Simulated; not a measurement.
# Pd2YbIr2, PBE: a self-consistent calculation at fixed positions

Program: an electronic-structure code (development build), plane waves with its own PAW datasets. The cell is a known structure type with other elements put in, at an estimated volume. It was generated, and needn't be a real material.

## Input

Lengths are in Å, energies in eV and positions fractional. Keys for the starting density, mixing and convergence are left out.

```yaml
crystal:
  lattice:
    - [0.0, 4.04287828, 0.0]
    - [4.04287828, 0.0, 0.0]
    - [2.02143914, 2.02143914, -4.87023445]
  atoms:
    - { symbol: Pd, position: [0.75, 0.25, 0.5], spin: 1.0 }
    - { symbol: Pd, position: [0.25, 0.75, 0.5], spin: 1.0 }
    - { symbol: Yb, position: [0.0, 0.0, 0.0], spin: 1.0 }
    - { symbol: Ir, position: [0.375, 0.375, 0.25], spin: 1.0 }
    - { symbol: Ir, position: [0.625, 0.625, 0.75], spin: 1.0 }
kpoints:
  mp_grid: { grid: [5, 5, 4], shift: [0.0, 0.0, 0.0] }
magnetization:
  spin_polarized: true
scf:
  occupations: { method: gaussian, width: 0.0902 }
hamiltonian:
  pseudopotentials: { kind: paw }
  xc: pbe
basis:
  ecutwfc: 420
```

## Result

- Free energy: -51608.8391 eV per cell, -10321.7678 eV per atom (its zero depends on the PAW datasets)
- Energy extrapolated to zero smearing: -51608.8221 eV per cell
- Valence electrons: 94
- k-points at the start of the run: 33
- Spin: collinear
- Total spin moment of the cell: about 0.3 μB

Electrons near each atom are the smooth valence density's integral over a sphere (radii in Å: Pd 1.40, Yb 1.40, Ir 1.40). The spheres may overlap, only waves up to 11 Å⁻¹ are summed, and the values aren't ionic charges. The spin moments are the program's own, from other spheres that don't overlap.

| Atom | Electrons | Spin moment, μB |
|---|---|---|
| Pd 1 | 18.15 | 0.02 |
| Pd 2 | 18.15 | 0.02 |
| Yb 3 | 22.09 | 0.18 |
| Ir 4 | 16.61 | 0.04 |
| Ir 5 | 16.61 | 0.04 |

Long-wave Fourier components of the smooth valence density, as its integral over the cell times exp(-iG·r), in electrons:

| h k l | d, Å | Re | Im |
|---|---|---|---|
| 0 0 1 | 4.870 | -9.79 | 0.00 |
| 0 1 0 | 3.734 | 1.56 | 0.00 |
| 0 1 1 | 3.734 | 1.55 | 0.00 |
| 1 0 0 | 3.734 | 1.56 | 0.00 |
| 1 0 1 | 3.734 | 1.55 | 0.00 |
| 1 1 1 | 2.859 | 12.5 | 0.00 |
| 1 -1 0 | 2.859 | 12.5 | 0.00 |
| 0 1 2 | 2.531 | 26.3 | 0.00 |
| 0 1 -1 | 2.531 | 26.3 | 0.00 |
| 1 0 2 | 2.531 | 26.3 | 0.00 |
| 1 0 -1 | 2.531 | 26.3 | 0.00 |
| 1 1 0 | 2.465 | 33.7 | 0.00 |
| 1 1 2 | 2.465 | 33.7 | 0.00 |
| 1 -1 1 | 2.465 | 33.7 | 0.00 |

This state isn't known to be the ground state.
